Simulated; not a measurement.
# O6W2, r2SCAN +U: a self-consistent calculation at fixed positions

Program: an electronic-structure code (development build), plane waves with its own PAW datasets. The cell is strained, with displaced atoms. It was generated, and needn't be a real material.

## Input

Lengths are in Å, energies in eV and positions fractional. Keys for the starting density, mixing and convergence are left out.

```yaml
crystal:
  lattice:
    - [5.58002045, -0.09383892, -0.05275234]
    - [-0.09383892, 5.69206172, 0.07193577]
    - [-0.03554471, 0.04847057, 3.7584334]
  atoms:
    - { symbol: O, position: [0.22809369, 0.25068597, 0.46492607], spin: 0.0 }
    - { symbol: O, position: [0.76526315, 0.75701119, 0.52501503], spin: 0.0 }
    - { symbol: W, position: [0.26120477, 0.24909817, 0.91616927], spin: 1.0 }
    - { symbol: W, position: [0.74602357, 0.74033139, 0.08507476], spin: 1.0 }
    - { symbol: O, position: [0.99747012, 0.00091918, 0.02397801], spin: 0.0 }
    - { symbol: O, position: [0.48420564, 0.99842494, 0.99120857], spin: 0.0 }
    - { symbol: O, position: [0.50535738, 0.48891995, 0.98603702], spin: 0.0 }
    - { symbol: O, position: [0.9933183, 0.47195023, 2.821e-05], spin: 0.0 }
kpoints:
  mp_grid: { grid: [3, 3, 5], shift: [0.5, 0.0, 0.5] }
magnetization:
  spin_polarized: true
scf:
  occupations: { method: fermi_dirac }
hamiltonian:
  pseudopotentials: { kind: paw }
  xc: r2scan
  hubbard:
    projectors: all-electron-ortho-atomic
    sites: [{ species: W, l: d, u_eff: 1.1 }]
basis:
  ecutwfc: 500
```

## Result

- Free energy: -24203.9007 eV per cell, -3025.4876 eV per atom (its zero depends on the PAW datasets)
- Energy extrapolated to zero smearing: -24203.9000 eV per cell
- Valence electrons: 64
- k-points at the start of the run: 23
- Spin: collinear, with every site's spin moment under 0.01 μB

Electrons near each atom are the smooth valence density's integral over a sphere (radii in Å: O 0.95, W 1.40). The spheres may overlap, only waves up to 11 Å⁻¹ are summed, and the values aren't ionic charges.

| Atom | Electrons |
|---|---|
| O 1 | 5.92 |
| O 2 | 5.95 |
| W 3 | 13.33 |
| W 4 | 13.14 |
| O 5 | 5.68 |
| O 6 | 5.69 |
| O 7 | 5.78 |
| O 8 | 5.64 |

Long-wave Fourier components of the smooth valence density, as the integral over the cell of the density times exp(-iG·r), in electrons:

| h k l | d, Å | Re | Im |
|---|---|---|---|
| 0 1 0 | 5.688 | -0.26 | -1.43 |
| 1 0 0 | 5.577 | 0.37 | -0.03 |
| 1 -1 0 | 4.050 | 28.3 | -0.76 |
| 1 1 0 | 3.918 | -27.6 | -1.56 |
| 0 0 1 | 3.757 | 25.1 | -0.40 |
| 0 1 1 | 3.172 | 5.39 | -1.74 |
| 1 0 -1 | 3.143 | -7.52 | 1.48 |
| 0 1 -1 | 3.099 | -6.25 | -0.60 |
| 1 0 1 | 3.090 | 4.10 | -1.68 |
| 0 2 0 | 2.844 | -4.79 | 1.67 |
| 1 -1 -1 | 2.798 | 2.42 | -0.35 |
| 2 0 0 | 2.788 | -4.24 | 1.34 |
| 1 1 1 | 2.718 | -3.17 | -1.46 |
| 1 -1 1 | 2.712 | 2.95 | -1.95 |

This state isn't known to be the ground state.
